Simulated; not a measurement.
# Mn2P2Li2, HSE06: a self-consistent calculation at fixed positions

Program: an electronic-structure code (development build), plane waves with its own PAW datasets. The cell matches entry 1534138 of the Crystallography Open Database, at 0.997 times its volume per atom.

## Input

Lengths are in Å, energies in eV and positions fractional. Keys for the starting density, mixing and convergence are left out.

```yaml
crystal:
  lattice:
    - [4.128752, 0.0, 0.0]
    - [0.0, 4.128752, 0.0]
    - [0.0, 0.0, 5.950878]
  atoms:
    - { symbol: Mn, position: [0.0, 0.0, 0.0], spin: 4.5 }
    - { symbol: Mn, position: [0.5, 0.5, 0.0], spin: 4.5 }
    - { symbol: P, position: [0.0, 0.5, 0.7638] }
    - { symbol: P, position: [0.5, 0.0, 0.2362] }
    - { symbol: Li, position: [0.0, 0.0, 0.5] }
    - { symbol: Li, position: [0.5, 0.5, 0.5] }
kpoints:
  mp_grid: { grid: [4, 4, 3], shift: [0, 0, 0] }
magnetization:
  spin_polarized: true
scf:
  occupations: { method: fermi_dirac }
hamiltonian:
  pseudopotentials: { kind: paw }
  xc: hse06
basis:
  ecutwfc: 420
```

## Result

- Free energy: -9722.4555 eV per cell, -1620.4093 eV per atom (its zero depends on the PAW datasets)
- Energy extrapolated to zero smearing: -9722.4555 eV per cell
- Valence electrons: 46
- k-points at the start of the run: 12
- Spin: collinear
- Total spin moment of the cell: about 0.0 μB

Electrons near each atom are the smooth valence density's integral over a sphere (radii in Å: Mn 1.40, P 1.39, Li 1.40). The spheres may overlap, only waves up to 11 Å⁻¹ are summed, and the values aren't ionic charges. The spin moments are the program's own, from other spheres that don't overlap.

| Atom | Electrons | Spin moment, μB |
|---|---|---|
| Mn 1 | 14.21 | 4.15 |
| Mn 2 | 14.21 | -4.15 |
| P 3 | 4.74 | 0.00 |
| P 4 | 4.74 | 0.00 |
| Li 5 | 2.78 | -0.02 |
| Li 6 | 2.78 | 0.02 |

Long-wave Fourier components of the smooth valence density, as its integral over the cell times exp(-iG·r), in electrons:

| h k l | d, Å | Re | Im |
|---|---|---|---|
| 0 0 1 | 5.951 | 22.4 | 0.00 |
| 0 1 1 | 3.392 | 0.00 | -4.68 |
| 0 1 -1 | 3.392 | 0.00 | 4.68 |
| 1 0 1 | 3.392 | 0.00 | 4.68 |
| 1 0 -1 | 3.392 | 0.00 | -4.68 |
| 0 0 2 | 2.975 | 20.7 | 0.00 |
| 1 1 0 | 2.920 | 20.5 | 0.00 |
| 1 -1 0 | 2.920 | 20.5 | 0.00 |
| 1 1 1 | 2.621 | 15.2 | 0.00 |
| 1 1 -1 | 2.621 | 15.2 | 0.00 |
| 1 -1 1 | 2.621 | 15.2 | 0.00 |
| 1 -1 -1 | 2.621 | 15.2 | 0.00 |
| 0 1 2 | 2.414 | 0.00 | -0.38 |
| 0 1 -2 | 2.414 | 0.00 | 0.38 |

This state isn't known to be the ground state.
